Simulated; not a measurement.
# HfGe6Fe6, r2SCAN: a self-consistent calculation at fixed positions

Program: an electronic-structure code (development build), plane waves with its own PAW datasets. The cell is strained, with displaced atoms. It was generated, and needn't be a real material.

## Input

Lengths are in Å, energies in eV and positions fractional. Keys for the starting density, mixing and convergence are left out.

```yaml
crystal:
  lattice:
    - [2.442761, 4.286706, 0.018824]
    - [-2.42807, 4.278224, -0.046467]
    - [0.104627, -0.025576, 7.908482]
  atoms:
    - { symbol: Hf, position: [0.992511, 0.996055, 0.005388] }
    - { symbol: Ge, position: [0.335993, 0.322816, 0.496294] }
    - { symbol: Ge, position: [0.671053, 0.665659, 0.49782] }
    - { symbol: Ge, position: [0.316449, 0.349029, 0.00633] }
    - { symbol: Ge, position: [0.673984, 0.671307, 0.00031] }
    - { symbol: Ge, position: [0.010497, 0.999554, 0.34713] }
    - { symbol: Ge, position: [0.004217, 0.990222, 0.659649] }
    - { symbol: Fe, position: [0.506089, 0.498555, 0.249496] }
    - { symbol: Fe, position: [0.500663, 0.003748, 0.254037] }
    - { symbol: Fe, position: [0.002018, 0.498881, 0.25111] }
    - { symbol: Fe, position: [0.996646, 0.501998, 0.75377] }
    - { symbol: Fe, position: [0.484532, 0.006794, 0.750466] }
    - { symbol: Fe, position: [0.493137, 0.508915, 0.752195] }
kpoints:
  mp_grid: { grid: [4, 4, 3], shift: [0.0, 0.0, 0.5] }
magnetization:
  spin_polarized: false
scf:
  occupations: { method: fermi_dirac }
  lower_state_search: "off"
hamiltonian:
  pseudopotentials: { kind: paw }
  xc: r2scan
basis:
  ecutwfc: 500
```

## Result

- Free energy: -68464.0441 eV per cell, -5266.4649 eV per atom (its zero depends on the PAW datasets)
- Energy extrapolated to zero smearing: -68463.7359 eV per cell
- Valence electrons: 206
- k-points at the start of the run: 26
- Spin: not polarised

Electrons near each atom are the smooth valence density's integral over a sphere (radii in Å: Hf 1.40, Ge 1.40, Fe 1.40). The spheres may overlap, only waves up to 11 Å⁻¹ are summed, and the values aren't ionic charges.

| Atom | Electrons |
|---|---|
| Hf 1 | 24.01 |
| Ge 2 | 13.42 |
| Ge 3 | 13.41 |
| Ge 4 | 13.59 |
| Ge 5 | 13.56 |
| Ge 6 | 13.33 |
| Ge 7 | 13.34 |
| Fe 8 | 16.40 |
| Fe 9 | 16.44 |
| Fe 10 | 16.47 |
| Fe 11 | 16.41 |
| Fe 12 | 16.38 |
| Fe 13 | 16.35 |

Long-wave Fourier components of the smooth valence density, as its integral over the cell times exp(-iG·r), in electrons:

| h k l | d, Å | Re | Im |
|---|---|---|---|
| 0 0 1 | 7.906 | 9.85 | -1.55 |
| 1 1 0 | 4.282 | -7.60 | 0.47 |
| 1 0 0 | 4.240 | -4.37 | -1.32 |
| 0 1 0 | 4.227 | -6.12 | 1.45 |
| 0 0 2 | 3.953 | -22.7 | 0.71 |
| 1 1 -1 | 3.776 | 7.20 | 2.08 |
| 0 1 -1 | 3.769 | 7.56 | 1.21 |
| 1 0 1 | 3.768 | 10.5 | 1.03 |
| 1 1 1 | 3.755 | 8.46 | 2.22 |
| 1 0 -1 | 3.706 | 8.11 | 0.92 |
| 0 1 1 | 3.687 | 3.88 | 1.29 |
| 0 1 -2 | 2.926 | 13.2 | 1.68 |
| 1 0 2 | 2.921 | 14.6 | 1.06 |
| 1 1 -2 | 2.914 | 10.6 | 4.23 |

This state isn't known to be the ground state.
